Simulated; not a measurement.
# B4F8, a composed functional: a self-consistent calculation at fixed positions

Program: an electronic-structure code (development build), plane waves with its own PAW datasets. The cell is disordered. It was generated, and needn't be a real material.

## Input

Lengths are in Å, energies in eV and positions fractional. Keys for the starting density, mixing and convergence are left out.

```yaml
crystal:
  lattice:
    - [5.636164, -0.032544, -0.824891]
    - [0.236107, 6.271136, 0.244238]
    - [-0.454373, -0.491541, 4.98375]
  atoms:
    - { symbol: B, position: [0.273096, 0.696365, 0.317948] }
    - { symbol: B, position: [0.610742, 0.151122, 0.393765] }
    - { symbol: B, position: [0.81813, 0.310297, 0.917349] }
    - { symbol: B, position: [0.090862, 0.617549, 0.763096] }
    - { symbol: F, position: [0.641349, 0.648139, 0.697497] }
    - { symbol: F, position: [0.332454, 0.132625, 0.712149] }
    - { symbol: F, position: [0.720791, 0.630634, 0.268767] }
    - { symbol: F, position: [0.423217, 0.402477, 0.038886] }
    - { symbol: F, position: [0.477629, 0.863379, 0.990544] }
    - { symbol: F, position: [0.995651, 0.948343, 0.50287] }
    - { symbol: F, position: [0.026227, 0.3006, 0.41829] }
    - { symbol: F, position: [0.192096, 0.094614, 0.100212] }
kpoints:
  mp_grid: { grid: [3, 3, 4], shift: [0.0, 0.0, 0.0] }
magnetization:
  spin_polarized: false
scf:
  occupations: { method: fermi_dirac }
  lower_state_search: "off"
hamiltonian:
  pseudopotentials: { kind: paw }
  xc: { exchange: r2scan, correlation: pbe }
basis:
  ecutwfc: 500
```

## Result

- Free energy: -7066.2381 eV per cell, -588.8532 eV per atom (its zero depends on the PAW datasets)
- Energy extrapolated to zero smearing: -7065.9956 eV per cell
- Valence electrons: 68
- k-points at the start of the run: 19
- Spin: not polarised

Electrons near each atom are the smooth valence density's integral over a sphere (radii in Å: B 1.15, F 0.96). The spheres may overlap, only waves up to 11 Å⁻¹ are summed, and the values aren't ionic charges.

| Atom | Electrons |
|---|---|
| B 1 | 1.63 |
| B 2 | 1.61 |
| B 3 | 1.64 |
| B 4 | 1.65 |
| F 5 | 6.50 |
| F 6 | 6.42 |
| F 7 | 6.45 |
| F 8 | 6.51 |
| F 9 | 6.44 |
| F 10 | 6.49 |
| F 11 | 6.49 |
| F 12 | 6.47 |

Long-wave Fourier components of the smooth valence density, as its integral over the cell times exp(-iG·r), in electrons:

| h k l | d, Å | Re | Im |
|---|---|---|---|
| 0 1 0 | 6.268 | 2.72 | -1.69 |
| 1 0 0 | 5.540 | -4.72 | -5.06 |
| 0 0 1 | 4.883 | 0.98 | -2.07 |
| 1 1 0 | 4.175 | -7.83 | -19.0 |
| 1 0 -1 | 4.173 | -18.7 | -1.41 |
| 1 -1 0 | 4.127 | 18.9 | -4.73 |
| 0 1 -1 | 3.965 | 0.35 | -2.94 |
| 0 1 1 | 3.748 | -2.75 | 2.57 |
| 1 1 -1 | 3.571 | -0.24 | 2.04 |
| 1 -1 -1 | 3.384 | -5.20 | 0.40 |
| 1 0 1 | 3.304 | -14.8 | -13.5 |
| 0 2 0 | 3.134 | -1.21 | -6.05 |
| 1 -1 1 | 2.962 | 0.48 | -2.75 |
| 1 1 1 | 2.884 | -4.22 | -3.12 |

This state isn't known to be the ground state.
